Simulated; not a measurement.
# P6Ti8, PBE: a self-consistent calculation at fixed positions

Program: an electronic-structure code (development build), plane waves with its own PAW datasets. The cell is strained, with displaced atoms. It was generated, and needn't be a real material.

## Input

Lengths are in Å, energies in eV and positions fractional. Keys for the starting density, mixing and convergence are left out.

```yaml
crystal:
  lattice:
    - [-3.698062, 3.659364, 3.590125]
    - [3.657892, -3.723153, 3.613743]
    - [3.724041, 3.749131, -3.653914]
  atoms:
    - { symbol: P, position: [0.263827, 0.626196, 0.380266] }
    - { symbol: P, position: [0.37262, 0.256801, 0.63304] }
    - { symbol: P, position: [0.751411, 0.875775, 0.12365] }
    - { symbol: P, position: [0.132529, 0.753878, 0.873336] }
    - { symbol: P, position: [0.633466, 0.375512, 0.25154] }
    - { symbol: P, position: [0.885452, 0.128859, 0.755449] }
    - { symbol: Ti, position: [0.15326, 0.154762, 0.15559] }
    - { symbol: Ti, position: [0.857708, 0.499153, 0.004424] }
    - { symbol: Ti, position: [0.501714, 0.00127, 0.349311] }
    - { symbol: Ti, position: [0.993619, 0.852591, 0.500735] }
    - { symbol: Ti, position: [0.351914, 0.504236, 0.99333] }
    - { symbol: Ti, position: [0.654407, 0.647025, 0.663245] }
    - { symbol: Ti, position: [0.002423, 0.353616, 0.501178] }
    - { symbol: Ti, position: [0.49737, 0.005259, 0.855046] }
kpoints:
  mp_grid: { grid: [4, 4, 4], shift: [0.0, 0.0, 0.0] }
magnetization:
  spin_polarized: false
scf:
  occupations: { method: fermi_dirac }
  lower_state_search: "off"
hamiltonian:
  pseudopotentials: { kind: paw }
  xc: pbe
basis:
  ecutwfc: 420
```

## Result

- Free energy: -24547.4758 eV per cell, -1753.3911 eV per atom (its zero depends on the PAW datasets)
- Energy extrapolated to zero smearing: -24547.3098 eV per cell
- Valence electrons: 126
- k-points at the start of the run: 36
- Spin: not polarised

Electrons near each atom are the smooth valence density's integral over a sphere (radii in Å: P 1.39, Ti 1.40). The spheres may overlap, only waves up to 11 Å⁻¹ are summed, and the values aren't ionic charges.

| Atom | Electrons |
|---|---|
| P 1 | 4.97 |
| P 2 | 5.03 |
| P 3 | 5.02 |
| P 4 | 5.02 |
| P 5 | 4.99 |
| P 6 | 4.99 |
| Ti 7 | 11.25 |
| Ti 8 | 11.23 |
| Ti 9 | 11.21 |
| Ti 10 | 11.26 |
| Ti 11 | 11.31 |
| Ti 12 | 11.27 |
| Ti 13 | 11.30 |
| Ti 14 | 11.28 |

Long-wave Fourier components of the smooth valence density, as its integral over the cell times exp(-iG·r), in electrons:

| h k l | d, Å | Re | Im |
|---|---|---|---|
| 0 0 1 | 5.247 | 0.82 | 0.57 |
| 1 -1 0 | 5.211 | 0.12 | 0.28 |
| 0 1 -1 | 5.210 | 0.35 | 1.36 |
| 1 0 -1 | 5.184 | -1.24 | 0.09 |
| 0 1 0 | 5.127 | -0.56 | -0.49 |
| 1 0 0 | 5.120 | 0.28 | -0.18 |
| 1 -1 1 | 3.704 | -0.48 | 0.90 |
| 1 -1 -1 | 3.691 | -1.04 | -1.01 |
| 1 1 -1 | 3.601 | -0.05 | -1.22 |
| 0 1 -2 | 3.039 | -14.7 | -8.95 |
| 1 0 -2 | 3.030 | 15.2 | 9.79 |
| 1 -2 1 | 3.013 | 15.8 | 7.10 |
| 2 -1 -1 | 2.998 | 15.0 | -8.23 |
| 1 1 -2 | 2.997 | 15.6 | 9.73 |

This state isn't known to be the ground state.
